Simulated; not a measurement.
# Hg2Sr, revPBE: a self-consistent calculation at fixed positions

Program: an electronic-structure code (development build), plane waves with its own PAW datasets. The cell matches entry 1523858 of the Crystallography Open Database, at 0.991 times its volume per atom.

## Input

Lengths are in Å, energies in eV and positions fractional. Keys for the starting density, mixing and convergence are left out.

```yaml
crystal:
  lattice:
    - [4.91387364, 0.0, 0.0]
    - [-2.45693682, 4.25554019, 0.0]
    - [0.0, 0.0, 3.85712662]
  atoms:
    - { symbol: Hg, position: [0.3333, 0.6667, 0.5] }
    - { symbol: Hg, position: [0.6666, 0.3333, 0.5] }
    - { symbol: Sr, position: [0.0, 0.0, 0.0] }
kpoints:
  mp_grid: { grid: [4, 4, 5], shift: [0.0, 0.0, 0.0] }
magnetization:
  spin_polarized: false
scf:
  occupations: { method: fermi_dirac, width: 0.1157 }
  lower_state_search: "off"
hamiltonian:
  pseudopotentials: { kind: paw }
  xc: revpbe
basis:
  ecutwfc: 420
```

## Result

- Free energy: -31197.9918 eV per cell, -10399.3306 eV per atom (its zero depends on the PAW datasets)
- Energy extrapolated to zero smearing: -31197.9492 eV per cell
- Valence electrons: 50
- k-points at the start of the run: 21
- Spin: not polarised

Electrons near each atom are the smooth valence density's integral over a sphere (radii in Å: Hg 1.40, Sr 1.40). The spheres may overlap, only waves up to 11 Å⁻¹ are summed, and the values aren't ionic charges.

| Atom | Electrons |
|---|---|
| Hg 1 | 18.67 |
| Hg 2 | 18.67 |
| Sr 3 | 8.03 |

Long-wave Fourier components of the smooth valence density, as the integral over the cell of the density times exp(-iG·r), in electrons:

| h k l | d, Å | Re | Im |
|---|---|---|---|
| 0 1 0 | 4.255 | -9.23 | 0.00 |
| 1 0 0 | 4.255 | -9.24 | 0.00 |
| 1 -1 0 | 4.255 | -9.24 | 0.00 |
| 0 0 1 | 3.857 | -23.8 | 0.00 |
| 0 1 1 | 2.858 | 16.3 | 0.00 |
| 0 1 -1 | 2.858 | 16.3 | 0.00 |
| 1 0 1 | 2.858 | 16.3 | 0.00 |
| 1 0 -1 | 2.858 | 16.3 | 0.00 |
| 1 -1 1 | 2.858 | 16.3 | 0.00 |
| 1 -1 -1 | 2.858 | 16.3 | 0.00 |
| 1 1 0 | 2.457 | 23.9 | 0.01 |
| 1 -2 0 | 2.457 | 23.9 | 0.01 |
| 2 -1 0 | 2.457 | 23.9 | 0.01 |
| 0 2 0 | 2.128 | -5.79 | 0.00 |

This state isn't known to be the ground state.
